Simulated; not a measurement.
# CuBr3, r2SCAN: a self-consistent calculation at fixed positions

Program: an electronic-structure code (development build), plane waves with its own PAW datasets. The system is an isolated atom, molecule or cluster in a periodic box.

## Input

Lengths are in Å, energies in eV and positions fractional. Keys for the starting density, mixing and convergence are left out.

```yaml
crystal:
  lattice:
    - [11.637865, 0.0, 0.0]
    - [0.0, 9.701312, 0.0]
    - [0.0, 0.0, 11.713221]
  atoms:
    - { symbol: Cu, position: [0.506738641, 0.425415715, 0.477395307], spin: 1 }
    - { symbol: Br, position: [0.645373911, 0.574584285, 0.410429277] }
    - { symbol: Br, position: [0.354626089, 0.442971085, 0.352344631] }
    - { symbol: Br, position: [0.444066996, 0.511124882, 0.647655369] }
kpoints:
  mp_grid: { grid: [1, 1, 1], shift: [0.0, 0.0, 0.0] }
magnetization:
  spin_polarized: true
scf:
  occupations: { method: gaussian, width: 0.0737 }
hamiltonian:
  pseudopotentials: { kind: paw }
  xc: r2scan
basis:
  ecutwfc: 500
```

## Result

- Free energy: -15009.2062 eV per cell, -3752.3015 eV per atom (its zero depends on the PAW datasets)
- Energy extrapolated to zero smearing: -15009.2062 eV per cell
- Valence electrons: 40
- k-points at the start of the run: 1
- Spin: collinear
- Total spin moment of the cell: about 2.0 μB

Electrons near each atom are the smooth valence density's integral over a sphere (radii in Å: Cu 1.40, Br 1.40). The spheres may overlap, only waves up to 11 Å⁻¹ are summed, and the values aren't ionic charges. The spin moments are the program's own, from other spheres that don't overlap.

| Atom | Electrons | Spin moment, μB |
|---|---|---|
| Cu 1 | 18.44 | 0.61 |
| Br 2 | 5.98 | 0.27 |
| Br 3 | 5.98 | 0.28 |
| Br 4 | 5.99 | 0.27 |

Long-wave Fourier components of the smooth valence density, as its integral over the cell times exp(-iG·r), in electrons:

| h k l | d, Å | Re | Im |
|---|---|---|---|
| 0 0 1 | 11.713 | -31.8 | -6.15 |
| 1 0 0 | 11.638 | -32.7 | -1.53 |
| 0 1 0 | 9.701 | -34.6 | -7.06 |
| 1 0 1 | 8.256 | 27.3 | 2.36 |
| 1 0 -1 | 8.256 | 26.4 | -3.60 |
| 0 1 1 | 7.471 | 25.8 | 11.5 |
| 0 1 -1 | 7.471 | 29.2 | 1.74 |
| 1 1 0 | 7.452 | 25.1 | 8.80 |
| 1 -1 0 | 7.452 | 31.8 | -5.60 |
| 1 1 1 | 6.287 | -19.9 | -6.41 |
| 1 1 -1 | 6.287 | -22.1 | -6.71 |
| 1 -1 1 | 6.287 | -27.6 | 2.59 |
| 1 -1 -1 | 6.287 | -23.6 | 11.8 |
| 0 0 2 | 5.857 | 15.9 | 9.81 |

This state isn't known to be the ground state.
